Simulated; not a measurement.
# Ir2Si2Zn, PBE: a self-consistent calculation at fixed positions

Program: an electronic-structure code (development build), plane waves with its own PAW datasets. The cell is a known structure type with other elements put in, then strained and with its atoms displaced. It was generated, and needn't be a real material.

## Input

Lengths are in Å, energies in eV and positions fractional. Keys for the starting density, mixing and convergence are left out.

```yaml
crystal:
  lattice:
    - [-0.013084, 3.274282, 0.015547]
    - [3.222476, -0.013084, 0.074393]
    - [1.446264, 1.597489, -6.991849]
  atoms:
    - { symbol: Ir, position: [0.353208, 0.32647, 0.258581] }
    - { symbol: Ir, position: [0.60703, 0.547471, 0.773358] }
    - { symbol: Si, position: [0.747517, 0.211819, 0.484288] }
    - { symbol: Si, position: [0.252582, 0.730209, 0.508515] }
    - { symbol: Zn, position: [0.027412, 0.025641, 0.976907] }
kpoints:
  mp_grid: { grid: [6, 6, 3], shift: [0.0, 0.0, 0.5] }
magnetization:
  spin_polarized: false
scf:
  occupations: { method: fermi_dirac }
  lower_state_search: "off"
hamiltonian:
  pseudopotentials: { kind: paw }
  xc: pbe
basis:
  ecutwfc: 420
```

## Result

- Free energy: -28460.7518 eV per cell, -5692.1504 eV per atom (its zero depends on the PAW datasets)
- Energy extrapolated to zero smearing: -28460.7032 eV per cell
- Valence electrons: 54
- k-points at the start of the run: 56
- Spin: not polarised

Electrons near each atom are the smooth valence density's integral over a sphere (radii in Å: Ir 1.40, Si 1.40, Zn 1.40). The spheres may overlap, only waves up to 11 Å⁻¹ are summed, and the values aren't ionic charges.

| Atom | Electrons |
|---|---|
| Ir 1 | 16.24 |
| Ir 2 | 16.01 |
| Si 3 | 4.61 |
| Si 4 | 4.48 |
| Zn 5 | 11.25 |

Long-wave Fourier components of the smooth valence density, as its integral over the cell times exp(-iG·r), in electrons:

| h k l | d, Å | Re | Im |
|---|---|---|---|
| 0 0 1 | 7.031 | 6.06 | 1.32 |
| 0 0 2 | 3.515 | -10.5 | 7.40 |
| 1 0 0 | 3.196 | -6.07 | -3.35 |
| 1 0 1 | 3.182 | -6.73 | -0.62 |
| 0 1 0 | 3.170 | -6.12 | -7.62 |
| 0 1 1 | 3.108 | -4.97 | -4.25 |
| 0 1 -1 | 2.712 | 17.1 | 2.80 |
| 1 0 -1 | 2.696 | 19.3 | 0.27 |
| 1 0 2 | 2.672 | 18.6 | 0.07 |
| 0 1 2 | 2.599 | 19.8 | 3.39 |
| 0 0 3 | 2.344 | 4.21 | 3.52 |
| 1 -1 0 | 2.305 | 20.2 | -3.77 |
| 1 1 1 | 2.286 | 19.2 | 4.34 |
| 1 -1 1 | 2.208 | 9.09 | 0.14 |

This state isn't known to be the ground state.
